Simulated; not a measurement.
# Ru3LuB2, a composed functional: a self-consistent calculation at fixed positions

Program: an electronic-structure code (development build), plane waves with its own PAW datasets. The cell is strained, with displaced atoms. It was generated, and needn't be a real material.

## Input

Lengths are in Å, energies in eV and positions fractional. Keys for the starting density, mixing and convergence are left out.

```yaml
crystal:
  lattice:
    - [2.851244, 4.719541, 0.077739]
    - [-2.675824, 4.618262, 0.014144]
    - [0.035264, 0.029416, 3.097163]
  atoms:
    - { symbol: Ru, position: [0.488325, 0.521046, 0.532958] }
    - { symbol: Ru, position: [0.506443, 0.987767, 0.484216] }
    - { symbol: Ru, position: [0.993675, 0.514217, 0.534741] }
    - { symbol: Lu, position: [0.004838, 0.997776, 0.954506] }
    - { symbol: B, position: [0.317178, 0.354813, 0.986093] }
    - { symbol: B, position: [0.702086, 0.642978, 0.955978] }
kpoints:
  mp_grid: { grid: [2, 3, 4], shift: [0, 0, 0] }
magnetization:
  spin_polarized: false
scf:
  occupations: { method: fermi_dirac }
hamiltonian:
  pseudopotentials: { kind: paw }
  xc: { exchange: pbe, correlation: pbe, exx: { coeff: 0.414 } }
basis:
  ecutwfc: 420
```

## Result

The hybrid ran on the mesh above. Its free energy and density were then corrected to a 4×4×6 mesh, by adding the change that a PBE run showed between the two meshes.

- Free energy: -32685.5983 eV per cell, -5447.5997 eV per atom (its zero depends on the PAW datasets)
- Valence electrons: 79
- k-points at the start of the run: 14
- Spin: not polarised

Electrons near each atom are the smooth valence density's integral over a sphere (radii in Å: Ru 1.40, Lu 1.40, B 1.15). The spheres may overlap, only waves up to 11 Å⁻¹ are summed, and the values aren't ionic charges.

| Atom | Electrons |
|---|---|
| Ru 1 | 15.58 |
| Ru 2 | 15.45 |
| Ru 3 | 15.73 |
| Lu 4 | 22.81 |
| B 5 | 3.00 |
| B 6 | 3.32 |

Long-wave Fourier components of the smooth valence density, as its integral over the cell times exp(-iG·r), in electrons:

| h k l | d, Å | Re | Im |
|---|---|---|---|
| 1 0 0 | 4.832 | 6.49 | -0.45 |
| 0 1 0 | 4.678 | 5.45 | 4.13 |
| 1 1 0 | 4.666 | 5.76 | -0.82 |
| 0 0 1 | 3.096 | -9.80 | 8.81 |
| 1 -1 0 | 2.762 | 9.33 | 0.80 |
| 2 1 0 | 2.754 | 9.44 | -1.13 |
| 1 2 0 | 2.669 | 9.38 | -0.66 |
| 1 0 1 | 2.642 | 22.9 | 4.78 |
| 1 1 1 | 2.602 | 22.5 | 5.14 |
| 0 1 -1 | 2.593 | 22.2 | -2.06 |
| 1 0 -1 | 2.573 | 22.4 | -5.69 |
| 0 1 1 | 2.571 | 20.9 | -2.44 |
| 1 1 -1 | 2.558 | 21.7 | -4.65 |
| 2 0 0 | 2.416 | 36.1 | 0.38 |

This state isn't known to be the ground state.
